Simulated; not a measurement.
# Rb2Br4Ag2, a composed functional: a self-consistent calculation at fixed positions

Program: an electronic-structure code (development build), plane waves with its own PAW datasets. The cell is a known structure type with other elements put in, then strained and with its atoms displaced. It was generated, and needn't be a real material.

## Input

Lengths are in Å, energies in eV and positions fractional. Keys for the starting density, mixing and convergence are left out.

```yaml
crystal:
  lattice:
    - [4.424623, 0.043414, -0.005497]
    - [2.117023, -9.452747, -0.113883]
    - [0.007145, -0.065816, -5.611644]
  atoms:
    - { symbol: Rb, position: [0.649781, 0.835847, 0.780957] }
    - { symbol: Rb, position: [0.392344, 0.147137, 0.264977] }
    - { symbol: Br, position: [0.223466, 0.561903, 0.74646] }
    - { symbol: Br, position: [0.768756, 0.432397, 0.266568] }
    - { symbol: Ag, position: [0.818972, 0.396129, 0.761581] }
    - { symbol: Ag, position: [0.237278, 0.584467, 0.221208] }
    - { symbol: Br, position: [0.959691, 0.118762, 0.785264] }
    - { symbol: Br, position: [0.0217, 0.875326, 0.260498] }
kpoints:
  mp_grid: { grid: [4, 2, 3], shift: [0.0, 0.0, 0.5] }
magnetization:
  spin_polarized: false
scf:
  occupations: { method: fermi_dirac }
  lower_state_search: "off"
hamiltonian:
  pseudopotentials: { kind: paw }
  xc: { exchange: slater, correlation: pbe }
basis:
  ecutwfc: 420
```

## Result

- Free energy: -31691.2198 eV per cell, -3961.4025 eV per atom (its zero depends on the PAW datasets)
- Energy extrapolated to zero smearing: -31691.2198 eV per cell
- Valence electrons: 84
- k-points at the start of the run: 14
- Spin: not polarised

Electrons near each atom are the smooth valence density's integral over a sphere (radii in Å: Rb 1.40, Br 1.40, Ag 1.40). The spheres may overlap, only waves up to 11 Å⁻¹ are summed, and the values aren't ionic charges.

| Atom | Electrons |
|---|---|
| Rb 1 | 7.44 |
| Rb 2 | 7.43 |
| Br 3 | 6.07 |
| Br 4 | 6.09 |
| Ag 5 | 17.97 |
| Ag 6 | 18.00 |
| Br 7 | 6.04 |
| Br 8 | 6.03 |

Long-wave Fourier components of the smooth valence density, as its integral over the cell times exp(-iG·r), in electrons:

| h k l | d, Å | Re | Im |
|---|---|---|---|
| 0 1 0 | 9.471 | -23.4 | -1.38 |
| 0 0 1 | 5.611 | 5.07 | 0.03 |
| 0 1 1 | 4.878 | 8.29 | 1.68 |
| 0 1 -1 | 4.778 | -12.2 | 1.22 |
| 0 2 0 | 4.736 | 14.4 | 1.22 |
| 1 0 0 | 4.327 | 10.0 | 0.28 |
| 1 1 0 | 4.289 | 8.58 | 0.46 |
| 0 2 1 | 3.661 | -21.2 | -4.85 |
| 1 -1 0 | 3.658 | -18.1 | 4.78 |
| 1 2 0 | 3.590 | -29.6 | 1.23 |
| 0 2 -1 | 3.578 | 22.9 | 2.34 |
| 1 0 -1 | 3.431 | 28.1 | -6.25 |
| 1 0 1 | 3.422 | -26.3 | 5.07 |
| 1 1 1 | 3.421 | 25.3 | -2.21 |

This state isn't known to be the ground state.
